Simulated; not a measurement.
# Fe2Cr4S8Se, PBE: a self-consistent calculation at fixed positions

Program: an electronic-structure code (development build), plane waves with its own PAW datasets. The cell is a crystal's, with a point defect. It was generated, and needn't be a real material.

## Input

Lengths are in Å, energies in eV and positions fractional. Keys for the starting density, mixing and convergence are left out.

```yaml
crystal:
  lattice:
    - [-0.074307, 4.971892, 4.953682]
    - [5.111, -0.125594, 5.004969]
    - [5.071091, 4.98327, -0.085685]
  atoms:
    - { symbol: Fe, position: [0.024574, 0.008981, 0.985924] }
    - { symbol: Fe, position: [0.312434, 0.248779, 0.252228] }
    - { symbol: Cr, position: [0.606151, 0.64779, 0.598752] }
    - { symbol: Cr, position: [0.110713, 0.595199, 0.664017] }
    - { symbol: Cr, position: [0.610599, 0.607178, 0.128412] }
    - { symbol: Cr, position: [0.632956, 0.102595, 0.644805] }
    - { symbol: S, position: [0.371254, 0.406929, 0.370689] }
    - { symbol: S, position: [0.392951, 0.87586, 0.87545] }
    - { symbol: S, position: [0.359568, 0.395954, 0.861894] }
    - { symbol: S, position: [0.831458, 0.419071, 0.842778] }
    - { symbol: S, position: [0.803701, 0.365316, 0.398407] }
    - { symbol: S, position: [0.875742, 0.888733, 0.866073] }
    - { symbol: S, position: [0.346103, 0.8504, 0.387548] }
    - { symbol: S, position: [0.881633, 0.877309, 0.350268] }
    - { symbol: Se, position: [0.243256, 0.242304, 0.723714] }
kpoints:
  mp_grid: { grid: [3, 3, 3], shift: [0.5, 0.0, 0.5] }
magnetization:
  spin_polarized: false
scf:
  occupations: { method: fermi_dirac }
  lower_state_search: "off"
hamiltonian:
  pseudopotentials: { kind: paw }
  xc: pbe
basis:
  ecutwfc: 420
```

## Result

- Free energy: -35153.9274 eV per cell, -2343.5952 eV per atom (its zero depends on the PAW datasets)
- Energy extrapolated to zero smearing: -35153.5419 eV per cell
- Valence electrons: 152
- k-points at the start of the run: 14
- Spin: not polarised

Electrons near each atom are the smooth valence density's integral over a sphere (radii in Å: Fe 1.40, Cr 1.40, S 1.32, Se 1.40). The spheres may overlap, only waves up to 11 Å⁻¹ are summed, and the values aren't ionic charges.

| Atom | Electrons |
|---|---|
| Fe 1 | 16.22 |
| Fe 2 | 15.79 |
| Cr 3 | 13.25 |
| Cr 4 | 13.88 |
| Cr 5 | 13.44 |
| Cr 6 | 13.70 |
| S 7 | 6.02 |
| S 8 | 5.70 |
| S 9 | 5.50 |
| S 10 | 5.51 |
| S 11 | 5.38 |
| S 12 | 5.35 |
| S 13 | 5.32 |
| S 14 | 5.33 |
| Se 15 | 16.21 |

Long-wave Fourier components of the smooth valence density, as its integral over the cell times exp(-iG·r), in electrons:

| h k l | d, Å | Re | Im |
|---|---|---|---|
| 0 1 0 | 5.930 | -4.00 | -10.0 |
| 0 0 1 | 5.869 | -4.88 | 20.6 |
| 1 0 0 | 5.848 | -10.5 | -11.6 |
| 1 1 1 | 5.736 | 4.59 | -21.9 |
| 0 1 1 | 5.127 | 13.4 | 3.43 |
| 1 0 1 | 5.038 | 15.9 | 7.68 |
| 1 1 0 | 5.021 | -10.3 | 1.61 |
| 1 -1 0 | 3.635 | 36.4 | -1.76 |
| 0 1 -1 | 3.606 | 12.3 | -1.49 |
| 1 0 -1 | 3.600 | 13.0 | -10.5 |
| 1 2 1 | 3.574 | 11.9 | -4.89 |
| 1 1 2 | 3.554 | 34.7 | -7.96 |
| 2 1 1 | 3.509 | 9.74 | -15.2 |
| 0 2 1 | 3.102 | 29.5 | 15.2 |

This state isn't known to be the ground state.
